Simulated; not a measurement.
# TmBe2, a composed functional: a self-consistent calculation at fixed positions

Program: an electronic-structure code (development build), plane waves with its own PAW datasets. The cell is a known structure type with other elements put in, at an estimated volume. It was generated, and needn't be a real material.

## Input

Lengths are in Å, energies in eV and positions fractional. Keys for the starting density, mixing and convergence are left out.

```yaml
crystal:
  lattice:
    - [3.061268, 0.0, 0.0]
    - [-1.530634, 2.651139, 0.0]
    - [0.0, 0.0, 5.0298]
  atoms:
    - { symbol: Tm, position: [0.0, 0.0, 0.0] }
    - { symbol: Be, position: [0.33333, 0.66667, 0.25] }
    - { symbol: Be, position: [0.66667, 0.33333, 0.75] }
kpoints:
  mp_grid: { grid: [4, 4, 2], shift: [0, 0, 0] }
magnetization:
  spin_polarized: false
scf:
  occupations: { method: fermi_dirac, width: 0.0192 }
hamiltonian:
  pseudopotentials: { kind: paw }
  xc: { preset: r2scan0, exx: 0.288 }
basis:
  ecutwfc: 500
```

## Result

The hybrid ran on the mesh above. Its free energy and density were then corrected to a 7×7×4 mesh, by adding the change that an r2SCAN run showed between the two meshes.

- Free energy: -13092.7126 eV per cell, -4364.2375 eV per atom (its zero depends on the PAW datasets)
- Valence electrons: 27
- Spin: not polarised

Electrons near each atom are the smooth valence density's integral over a sphere (radii in Å: Tm 1.40, Be 1.31). The spheres may overlap, only waves up to 11 Å⁻¹ are summed, and the values aren't ionic charges.

| Atom | Electrons |
|---|---|
| Tm 1 | 21.94 |
| Be 2 | 2.37 |
| Be 3 | 2.37 |

Long-wave Fourier components of the smooth valence density, as its integral over the cell times exp(-iG·r), in electrons:

| h k l | d, Å | Re | Im |
|---|---|---|---|
| 0 0 1 | 5.030 | 19.8 | 0.00 |
| 1 0 0 | 2.651 | 14.0 | 0.00 |
| 1 -1 0 | 2.651 | 13.9 | 0.00 |
| 0 1 0 | 2.651 | 13.9 | 0.00 |
| 0 0 2 | 2.515 | 13.4 | 0.00 |
| 1 0 1 | 2.345 | 12.8 | 0.00 |
| 1 0 -1 | 2.345 | 13.4 | 0.00 |
| 1 -1 1 | 2.345 | 13.3 | 0.00 |
| 1 -1 -1 | 2.345 | 12.8 | 0.00 |
| 0 1 1 | 2.345 | 13.3 | 0.00 |
| 0 1 -1 | 2.345 | 12.8 | 0.00 |
| 0 1 2 | 1.825 | 10.6 | 0.00 |
| 0 1 -2 | 1.825 | 10.1 | 0.00 |
| 1 0 2 | 1.825 | 10.1 | 0.00 |

A later search on this cell and these settings reached a state 95 meV per atom lower, so the state above isn't the ground state.
